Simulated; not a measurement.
# Ca3OGe, Hartree-Fock: a self-consistent calculation at fixed positions

Program: an electronic-structure code (development build), plane waves with its own PAW datasets. The cell is strained, with displaced atoms. It was generated, and needn't be a real material.

## Input

Lengths are in Å, energies in eV and positions fractional. Keys for the starting density, mixing and convergence are left out.

```yaml
crystal:
  lattice:
    - [4.762006, 0.028501, -0.070377]
    - [0.028501, 4.630168, 0.070653]
    - [-0.070377, 0.070653, 4.590332]
  atoms:
    - { symbol: Ca, position: [0.555196, 0.498952, 0.00058] }
    - { symbol: Ca, position: [0.992868, 0.491739, 0.435351] }
    - { symbol: Ca, position: [0.502673, 0.039007, 0.476874] }
    - { symbol: O, position: [0.507654, 0.468499, 0.540394] }
    - { symbol: Ge, position: [0.003607, 0.013444, 0.998721] }
kpoints:
  mp_grid: { grid: [2, 2, 3], shift: [0, 0, 0] }
magnetization:
  spin_polarized: false
scf:
  occupations: { method: methfessel_paxton, width: 0.1133 }
hamiltonian:
  pseudopotentials: { kind: paw }
  xc: hf
basis:
  ecutwfc: 420
```

## Result

The hybrid ran on the mesh above. Its free energy and density were then corrected to a 4×4×4 mesh, by adding the change that a PBE run showed between the two meshes.

- Free energy: -10217.1237 eV per cell, -2043.4247 eV per atom (its zero depends on the PAW datasets)
- Valence electrons: 50
- k-points at the start of the run: 8
- Spin: not polarised

Electrons near each atom are the smooth valence density's integral over a sphere (radii in Å: Ca 1.40, O 0.95, Ge 1.40). The spheres may overlap, only waves up to 11 Å⁻¹ are summed, and the values aren't ionic charges.

| Atom | Electrons |
|---|---|
| Ca 1 | 8.54 |
| Ca 2 | 8.43 |
| Ca 3 | 8.63 |
| O 4 | 5.90 |
| Ge 5 | 13.03 |

Long-wave Fourier components of the smooth valence density, as its integral over the cell times exp(-iG·r), in electrons:

| h k l | d, Å | Re | Im |
|---|---|---|---|
| 1 0 0 | 4.760 | -0.39 | 3.00 |
| 0 1 0 | 4.628 | -0.94 | -4.35 |
| 0 0 1 | 4.587 | 0.05 | -2.50 |
| 1 0 -1 | 3.354 | 9.96 | 3.91 |
| 1 1 0 | 3.340 | 9.11 | -1.38 |
| 0 1 1 | 3.310 | 8.64 | 2.13 |
| 1 -1 0 | 3.297 | 8.88 | -3.96 |
| 1 0 1 | 3.254 | 9.92 | -1.42 |
| 0 1 -1 | 3.209 | 8.64 | 1.40 |
| 1 -1 -1 | 2.734 | 19.3 | -2.92 |
| 1 1 1 | 2.701 | 18.9 | -0.31 |
| 1 1 -1 | 2.699 | 19.3 | -8.00 |
| 1 -1 1 | 2.624 | 18.8 | 4.67 |
| 2 0 0 | 2.380 | 24.5 | -3.32 |

This state isn't known to be the ground state.
